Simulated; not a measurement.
# TmI6LiRb2, PBE +U: a self-consistent calculation at fixed positions

Program: an electronic-structure code (development build), plane waves with its own PAW datasets. The cell is a known structure type with other elements put in, at an estimated volume. It was generated, and needn't be a real material.

## Input

Lengths are in Å, energies in eV and positions fractional. Keys for the starting density, mixing and convergence are left out.

```yaml
crystal:
  lattice:
    - [0.0, 8.31340791, 0.0]
    - [8.31340791, 0.0, 0.0]
    - [4.15670395, 4.15670395, -5.95619677]
  atoms:
    - { symbol: Tm, position: [0.0, 0.0, 0.0], spin: 2.0 }
    - { symbol: I, position: [0.2501, 0.2501, 0.4998] }
    - { symbol: I, position: [0.7499, 0.7499, 0.5002] }
    - { symbol: Li, position: [0.5, 0.5, 0.0] }
    - { symbol: I, position: [0.2507, 0.2507, 0.0] }
    - { symbol: I, position: [0.2507, 0.7493, 0.0] }
    - { symbol: I, position: [0.7493, 0.7493, 0.0] }
    - { symbol: I, position: [0.7493, 0.2507, 0.0] }
    - { symbol: Rb, position: [0.75, 0.25, 0.5] }
    - { symbol: Rb, position: [0.25, 0.75, 0.5] }
kpoints:
  mp_grid: { grid: [3, 3, 3], shift: [0.0, 0.0, 0.5] }
magnetization:
  spin_polarized: true
scf:
  occupations: { method: gaussian, width: 0.0212 }
hamiltonian:
  pseudopotentials: { kind: paw }
  xc: pbe
  hubbard:
    projectors: all-electron-ortho-atomic
    sites: [{ species: Tm, l: f, u_eff: 3.67 }]
basis:
  ecutwfc: 420
```

## Result

- Free energy: -64741.1831 eV per cell, -6474.1183 eV per atom (its zero depends on the PAW datasets)
- Energy extrapolated to zero smearing: -64741.1828 eV per cell
- Valence electrons: 146
- k-points at the start of the run: 14 (the crystal's symmetry wasn't imposed)
- Spin: collinear
- Total spin moment of the cell: about 2.0 μB

Electrons near each atom are the smooth valence density's integral over a sphere (radii in Å: Tm 1.40, I 1.40, Li 1.40, Rb 1.40). The spheres may overlap, only waves up to 11 Å⁻¹ are summed, and the values aren't ionic charges. The spin moments are the program's own, from other spheres that don't overlap.

| Atom | Electrons | Spin moment, μB |
|---|---|---|
| Tm 1 | 20.71 | 1.79 |
| I 2 | 15.14 | 0.01 |
| I 3 | 15.14 | 0.01 |
| Li 4 | 2.46 | 0.00 |
| I 5 | 15.15 | 0.03 |
| I 6 | 15.14 | 0.03 |
| I 7 | 15.15 | 0.03 |
| I 8 | 15.14 | 0.03 |
| Rb 9 | 7.40 | 0.00 |
| Rb 10 | 7.40 | 0.00 |

Eigenvalues of the Hubbard occupation matrices (spin up; spin down):

- Tm 1 4f: 1.00 1.00 1.00 1.00 1.00 1.00 1.00; 0.06 0.17 1.00 1.00 1.00 1.00 1.00

Long-wave Fourier components of the smooth valence density, as its integral over the cell times exp(-iG·r), in electrons:

| h k l | d, Å | Re | Im |
|---|---|---|---|
| 0 1 0 | 6.817 | 18.0 | 0.00 |
| 1 0 0 | 6.817 | 18.0 | 0.00 |
| 0 1 1 | 6.817 | 18.0 | 0.00 |
| 1 0 1 | 6.817 | 18.0 | 0.00 |
| 0 0 1 | 5.956 | 38.0 | 0.00 |
| 1 1 1 | 5.878 | 37.9 | 0.00 |
| 1 -1 0 | 5.878 | 37.9 | 0.00 |
| 1 1 0 | 4.184 | 6.08 | 0.00 |
| 1 -1 1 | 4.184 | 6.08 | 0.00 |
| 1 -1 -1 | 4.184 | 6.08 | 0.00 |
| 1 1 2 | 4.184 | 6.08 | 0.00 |
| 0 2 1 | 4.157 | 6.07 | 0.00 |
| 2 0 1 | 4.157 | 6.07 | 0.00 |
| 0 1 -1 | 3.583 | 15.0 | 0.00 |

This state isn't known to be the ground state. An open f shell has many self-consistent states, and a run often ends in a higher one.
